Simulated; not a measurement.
# Te10B2, r2SCAN: a self-consistent calculation at fixed positions

Program: an electronic-structure code (development build), plane waves with its own PAW datasets. The cell is a known structure type with other elements put in, at an estimated volume. It was generated, and needn't be a real material.

## Input

Lengths are in Å, energies in eV and positions fractional. Keys for the starting density, mixing and convergence are left out.

```yaml
crystal:
  lattice:
    - [3.938539, 0.0, 0.0]
    - [1.96927, -7.1808, 0.0]
    - [0.0, 0.0, -13.606457]
  atoms:
    - { symbol: Te, position: [0.6635, 0.673, 0.75] }
    - { symbol: Te, position: [0.3365, 0.327, 0.25] }
    - { symbol: Te, position: [0.2099, 0.5802, 0.5647] }
    - { symbol: Te, position: [0.7901, 0.4198, 0.0647] }
    - { symbol: Te, position: [0.7901, 0.4198, 0.4353] }
    - { symbol: Te, position: [0.2099, 0.5802, 0.9353] }
    - { symbol: B, position: [0.3143, 0.3714, 0.75] }
    - { symbol: B, position: [0.6857, 0.6286, 0.25] }
    - { symbol: Te, position: [0.9299, 0.1402, 0.8506] }
    - { symbol: Te, position: [0.0701, 0.8598, 0.3506] }
    - { symbol: Te, position: [0.0701, 0.8598, 0.1494] }
    - { symbol: Te, position: [0.9299, 0.1402, 0.6494] }
kpoints:
  mp_grid: { grid: [5, 3, 2], shift: [0.0, 0.5, 0.5] }
magnetization:
  spin_polarized: false
scf:
  occupations: { method: fermi_dirac }
  lower_state_search: "off"
hamiltonian:
  pseudopotentials: { kind: paw }
  xc: r2scan
basis:
  ecutwfc: 500
```

## Result

- Free energy: -70251.3899 eV per cell, -5854.2825 eV per atom (its zero depends on the PAW datasets)
- Energy extrapolated to zero smearing: -70251.2216 eV per cell
- Valence electrons: 166
- k-points at the start of the run: 8
- Spin: not polarised

Electrons near each atom are the smooth valence density's integral over a sphere (radii in Å: Te 1.40, B 1.15). The spheres may overlap, only waves up to 11 Å⁻¹ are summed, and the values aren't ionic charges.

| Atom | Electrons |
|---|---|
| Te 1 | 13.94 |
| Te 2 | 13.94 |
| Te 3 | 13.97 |
| Te 4 | 13.97 |
| Te 5 | 13.97 |
| Te 6 | 13.97 |
| B 7 | 2.04 |
| B 8 | 2.04 |
| Te 9 | 13.94 |
| Te 10 | 13.94 |
| Te 11 | 13.94 |
| Te 12 | 13.94 |

Long-wave Fourier components of the smooth valence density, as its integral over the cell times exp(-iG·r), in electrons:

| h k l | d, Å | Re | Im |
|---|---|---|---|
| 0 1 0 | 7.181 | -30.4 | 0.00 |
| 0 0 2 | 6.803 | -11.7 | 0.00 |
| 0 1 1 | 6.351 | 2.92 | 0.00 |
| 0 1 -1 | 6.351 | -2.92 | 0.00 |
| 0 1 2 | 4.939 | -25.6 | 0.00 |
| 0 1 -2 | 4.939 | -25.6 | 0.00 |
| 0 1 3 | 3.835 | 8.22 | 0.00 |
| 0 1 -3 | 3.835 | -8.22 | 0.00 |
| 1 0 0 | 3.798 | 38.4 | 0.00 |
| 1 1 0 | 3.798 | 38.4 | 0.00 |
| 1 0 1 | 3.658 | -13.9 | 0.00 |
| 1 0 -1 | 3.658 | 13.9 | 0.00 |
| 1 1 1 | 3.658 | 13.9 | 0.00 |
| 1 1 -1 | 3.658 | -13.9 | 0.00 |

This state isn't known to be the ground state.
